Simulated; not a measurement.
# As2Mg2Na2, r2SCAN: a self-consistent calculation at fixed positions

Program: an electronic-structure code (development build), plane waves with its own PAW datasets. The cell is strained, with displaced atoms. It was generated, and needn't be a real material.

## Input

Lengths are in Å, energies in eV and positions fractional. Keys for the starting density, mixing and convergence are left out.

```yaml
crystal:
  lattice:
    - [4.372897, 0.000351, -0.000364]
    - [0.000351, 4.37302, 0.000151]
    - [-0.000588, 0.000244, 7.059394]
  atoms:
    - { symbol: As, position: [0.30442, 0.209608, 0.220862] }
    - { symbol: As, position: [0.783581, 0.728158, 0.773843] }
    - { symbol: Mg, position: [0.712095, 0.253014, 0.983726] }
    - { symbol: Mg, position: [0.249686, 0.80831, 0.020473] }
    - { symbol: Na, position: [0.27957, 0.207873, 0.664839] }
    - { symbol: Na, position: [0.729542, 0.800549, 0.378429] }
kpoints:
  mp_grid: { grid: [4, 4, 3], shift: [0.5, 0.5, 0.0] }
magnetization:
  spin_polarized: false
scf:
  occupations: { method: fermi_dirac, width: 0.0313 }
  lower_state_search: "off"
hamiltonian:
  pseudopotentials: { kind: paw }
  xc: r2scan
basis:
  ecutwfc: 500
```

## Result

- Free energy: -16562.8674 eV per cell, -2760.4779 eV per atom (its zero depends on the PAW datasets)
- Energy extrapolated to zero smearing: -16562.8674 eV per cell
- Valence electrons: 68
- k-points at the start of the run: 24
- Spin: not polarised

Electrons near each atom are the smooth valence density's integral over a sphere (radii in Å: As 1.40, Mg 1.40, Na 1.40). The spheres may overlap, only waves up to 11 Å⁻¹ are summed, and the values aren't ionic charges.

| Atom | Electrons |
|---|---|
| As 1 | 14.28 |
| As 2 | 14.18 |
| Mg 3 | 9.10 |
| Mg 4 | 9.16 |
| Na 5 | 8.25 |
| Na 6 | 8.28 |

Long-wave Fourier components of the smooth valence density, as the integral over the cell of the density times exp(-iG·r), in electrons:

| h k l | d, Å | Re | Im |
|---|---|---|---|
| 0 0 1 | 7.059 | 12.6 | 1.22 |
| 0 1 0 | 4.373 | 8.56 | -0.38 |
| 1 0 0 | 4.373 | -5.86 | 0.27 |
| 1 0 -1 | 3.718 | 11.8 | -7.59 |
| 0 1 1 | 3.718 | -9.60 | -7.03 |
| 0 1 -1 | 3.717 | 10.3 | 2.48 |
| 1 0 1 | 3.717 | -13.5 | 3.49 |
| 0 0 2 | 3.530 | -9.57 | -0.25 |
| 1 1 0 | 3.092 | -20.2 | 1.40 |
| 1 -1 0 | 3.092 | 16.7 | -13.8 |
| 1 1 -1 | 2.833 | 16.8 | 0.03 |
| 1 1 1 | 2.833 | 18.7 | -2.65 |
| 1 -1 -1 | 2.832 | -19.5 | -8.58 |
| 1 -1 1 | 2.832 | -15.3 | -4.08 |

This state isn't known to be the ground state.
